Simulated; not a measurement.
# La2Br4, PBE: a self-consistent calculation at fixed positions

Program: an electronic-structure code (development build), plane waves with its own PAW datasets. The cell is strained, with displaced atoms. It was generated, and needn't be a real material.

## Input

Lengths are in Å, energies in eV and positions fractional. Keys for the starting density, mixing and convergence are left out.

```yaml
crystal:
  lattice:
    - [2.053382, 3.676557, -0.020055]
    - [-1.966834, 3.626588, -0.037275]
    - [0.058396, -0.112249, 13.511548]
  atoms:
    - { symbol: La, position: [0.912572, 0.913284, 0.219146] }
    - { symbol: La, position: [0.953597, 0.979479, 0.73097] }
    - { symbol: Br, position: [0.44534, 0.249191, 0.383956] }
    - { symbol: Br, position: [0.663449, 0.617332, 0.89969] }
    - { symbol: Br, position: [0.335006, 0.282014, 0.09713] }
    - { symbol: Br, position: [0.771819, 0.531206, 0.602205] }
kpoints:
  mp_grid: { grid: [5, 5, 2], shift: [0.5, 0.0, 0.5] }
magnetization:
  spin_polarized: false
scf:
  occupations: { method: fermi_dirac }
  lower_state_search: "off"
hamiltonian:
  pseudopotentials: { kind: paw }
  xc: pbe
basis:
  ecutwfc: 420
```

## Result

- Free energy: -23641.7801 eV per cell, -3940.2967 eV per atom (its zero depends on the PAW datasets)
- Energy extrapolated to zero smearing: -23641.7121 eV per cell
- Valence electrons: 50
- k-points at the start of the run: 25
- Spin: not polarised

Electrons near each atom are the smooth valence density's integral over a sphere (radii in Å: La 1.40, Br 1.40). The spheres may overlap, only waves up to 11 Å⁻¹ are summed, and the values aren't ionic charges.

| Atom | Electrons |
|---|---|
| La 1 | 8.31 |
| La 2 | 8.23 |
| Br 3 | 6.09 |
| Br 4 | 6.05 |
| Br 5 | 6.24 |
| Br 6 | 6.19 |

Long-wave Fourier components of the smooth valence density, as its integral over the cell times exp(-iG·r), in electrons:

| h k l | d, Å | Re | Im |
|---|---|---|---|
| 0 0 1 | 13.510 | 1.30 | -0.22 |
| 0 0 2 | 6.755 | -10.3 | -4.88 |
| 0 0 3 | 4.503 | 0.34 | -0.14 |
| 1 1 0 | 3.650 | 1.04 | 5.65 |
| 1 0 0 | 3.558 | 2.30 | 6.65 |
| 1 1 -1 | 3.539 | -11.4 | -3.66 |
| 1 1 1 | 3.510 | 9.32 | 3.46 |
| 0 1 0 | 3.485 | 2.16 | -0.90 |
| 1 0 -1 | 3.441 | 4.66 | -4.73 |
| 1 0 1 | 3.440 | -5.92 | 1.44 |
| 0 1 -1 | 3.388 | 4.47 | 4.10 |
| 0 0 4 | 3.377 | -4.18 | 4.57 |
| 0 1 1 | 3.362 | -3.91 | -0.89 |
| 1 1 -2 | 3.234 | -8.37 | -6.12 |

This state isn't known to be the ground state.
